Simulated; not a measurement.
# CdO5SN3Tl, PBE: a self-consistent calculation at fixed positions

Program: an electronic-structure code (development build), plane waves with its own PAW datasets. The cell is a crystal's, with a point defect. It was generated, and needn't be a real material.

## Input

Lengths are in Å, energies in eV and positions fractional. Keys for the starting density, mixing and convergence are left out.

```yaml
crystal:
  lattice:
    - [3.757693, 2.266878, 3.107714]
    - [-3.750139, 2.258976, 3.104008]
    - [-0.003066, -4.555866, 3.127317]
  atoms:
    - { symbol: Cd, position: [0.081447, 0.078986, 0.092512] }
    - { symbol: O, position: [0.296506, 0.191428, 0.688583] }
    - { symbol: O, position: [0.680437, 0.300027, 0.186705] }
    - { symbol: O, position: [0.184535, 0.672054, 0.286215] }
    - { symbol: S, position: [0.874364, 0.21092, 0.725546] }
    - { symbol: O, position: [0.707041, 0.910334, 0.195335] }
    - { symbol: O, position: [0.204512, 0.697538, 0.900044] }
    - { symbol: "N", position: [0.079964, 0.112111, 0.572373] }
    - { symbol: "N", position: [0.567445, 0.118855, 0.144051] }
    - { symbol: "N", position: [0.113591, 0.592152, 0.098206] }
    - { symbol: Tl, position: [0.616893, 0.626501, 0.633987] }
kpoints:
  mp_grid: { grid: [4, 4, 3], shift: [0.0, 0.0, 0.0] }
magnetization:
  spin_polarized: true
scf:
  occupations: { method: gaussian, width: 0.1884 }
hamiltonian:
  pseudopotentials: { kind: paw }
  xc: pbe
total_charge: 2
basis:
  ecutwfc: 420
```

## Result

- Free energy: -24587.2988 eV per cell, -2235.2090 eV per atom (its zero depends on the PAW datasets)
- Energy extrapolated to zero smearing: -24587.2640 eV per cell
- Valence electrons: 82
- k-points at the start of the run: 26
- Spin: collinear
- Total spin moment of the cell: about 1.9 μB

Electrons near each atom are the smooth valence density's integral over a sphere (radii in Å: Cd 1.40, O 0.95, S 1.32, N 1.02, Tl 1.40). The spheres may overlap, only waves up to 11 Å⁻¹ are summed, and the values aren't ionic charges. The spin moments are the program's own, from other spheres that don't overlap.

| Atom | Electrons | Spin moment, μB |
|---|---|---|
| Cd 1 | 18.55 | 0.02 |
| O 2 | 5.55 | 0.34 |
| O 3 | 6.03 | 0.06 |
| O 4 | 5.99 | 0.11 |
| S 5 | 6.05 | 0.08 |
| O 6 | 5.68 | 0.09 |
| O 7 | 5.69 | 0.12 |
| N 8 | 5.31 | 0.04 |
| N 9 | 5.90 | 0.03 |
| N 10 | 5.91 | 0.09 |
| Tl 11 | 10.99 | 0.03 |

Long-wave Fourier components of the smooth valence density, as its integral over the cell times exp(-iG·r), in electrons:

| h k l | d, Å | Re | Im |
|---|---|---|---|
| 0 0 1 | 5.524 | 14.2 | -8.39 |
| 1 0 0 | 5.375 | 12.0 | -6.65 |
| 0 1 0 | 5.364 | 12.4 | -5.84 |
| 1 0 -1 | 3.892 | 11.1 | -1.20 |
| 0 1 -1 | 3.885 | 12.3 | 5.95 |
| 1 1 0 | 3.841 | 13.7 | -9.80 |
| 1 0 1 | 3.813 | 13.3 | -13.9 |
| 0 1 1 | 3.812 | 9.90 | -13.5 |
| 1 -1 0 | 3.754 | 10.5 | 2.23 |
| 1 1 -1 | 3.196 | -3.68 | 9.95 |
| 1 1 1 | 3.113 | 18.3 | -0.42 |
| 1 -1 -1 | 3.106 | -5.45 | -8.80 |
| 1 -1 1 | 3.103 | -4.56 | 8.24 |
| 0 0 2 | 2.762 | -6.80 | -28.9 |

This state isn't known to be the ground state.
